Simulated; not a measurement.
# CaS2, PBE: a self-consistent calculation at fixed positions

Program: an electronic-structure code (development build), plane waves with its own PAW datasets. The cell is a known structure type with other elements put in, then strained and with its atoms displaced. It was generated, and needn't be a real material.

## Input

Lengths are in Å, energies in eV and positions fractional. Keys for the starting density, mixing and convergence are left out.

```yaml
crystal:
  lattice:
    - [1.891416, 3.283932, 0.003054]
    - [-1.886342, 3.281002, 0.00419]
    - [-0.001832, 0.00674, 6.101655]
  atoms:
    - { symbol: Ca, position: [0.988261, 0.066567, 0.039062] }
    - { symbol: S, position: [0.381501, 0.299933, 0.238126] }
    - { symbol: S, position: [0.641115, 0.696706, 0.749664] }
kpoints:
  mp_grid: { grid: [6, 6, 3], shift: [0.5, 0.5, 0.5] }
magnetization:
  spin_polarized: false
scf:
  occupations: { method: fermi_dirac, width: 0.0374 }
  lower_state_search: "off"
hamiltonian:
  pseudopotentials: { kind: paw }
  xc: pbe
basis:
  ecutwfc: 420
```

## Result

- Free energy: -3621.4162 eV per cell, -1207.1387 eV per atom (its zero depends on the PAW datasets)
- Energy extrapolated to zero smearing: -3621.4019 eV per cell
- Valence electrons: 22
- k-points at the start of the run: 54
- Spin: not polarised

Electrons near each atom are the smooth valence density's integral over a sphere (radii in Å: Ca 1.40, S 1.32). The spheres may overlap, only waves up to 11 Å⁻¹ are summed, and the values aren't ionic charges.

| Atom | Electrons |
|---|---|
| Ca 1 | 8.85 |
| S 2 | 5.28 |
| S 3 | 4.98 |

Long-wave Fourier components of the smooth valence density, as its integral over the cell times exp(-iG·r), in electrons:

| h k l | d, Å | Re | Im |
|---|---|---|---|
| 0 0 1 | 6.102 | 8.45 | -2.07 |
| 1 1 0 | 3.283 | 2.89 | -1.84 |
| 1 0 0 | 3.276 | 1.95 | 0.69 |
| 0 1 0 | 3.272 | 3.66 | -2.57 |
| 0 0 2 | 3.051 | -0.22 | -3.17 |
| 1 1 1 | 2.893 | 8.71 | -3.10 |
| 1 1 -1 | 2.888 | 1.10 | -0.14 |
| 1 0 1 | 2.887 | 1.74 | -0.78 |
| 1 0 -1 | 2.886 | 8.45 | 1.27 |
| 0 1 1 | 2.886 | -0.34 | -3.62 |
| 0 1 -1 | 2.882 | 9.85 | -1.10 |
| 1 1 2 | 2.237 | 4.36 | -3.12 |
| 1 0 2 | 2.233 | 5.28 | -1.64 |
| 0 1 2 | 2.233 | 3.08 | -3.22 |

This state isn't known to be the ground state.
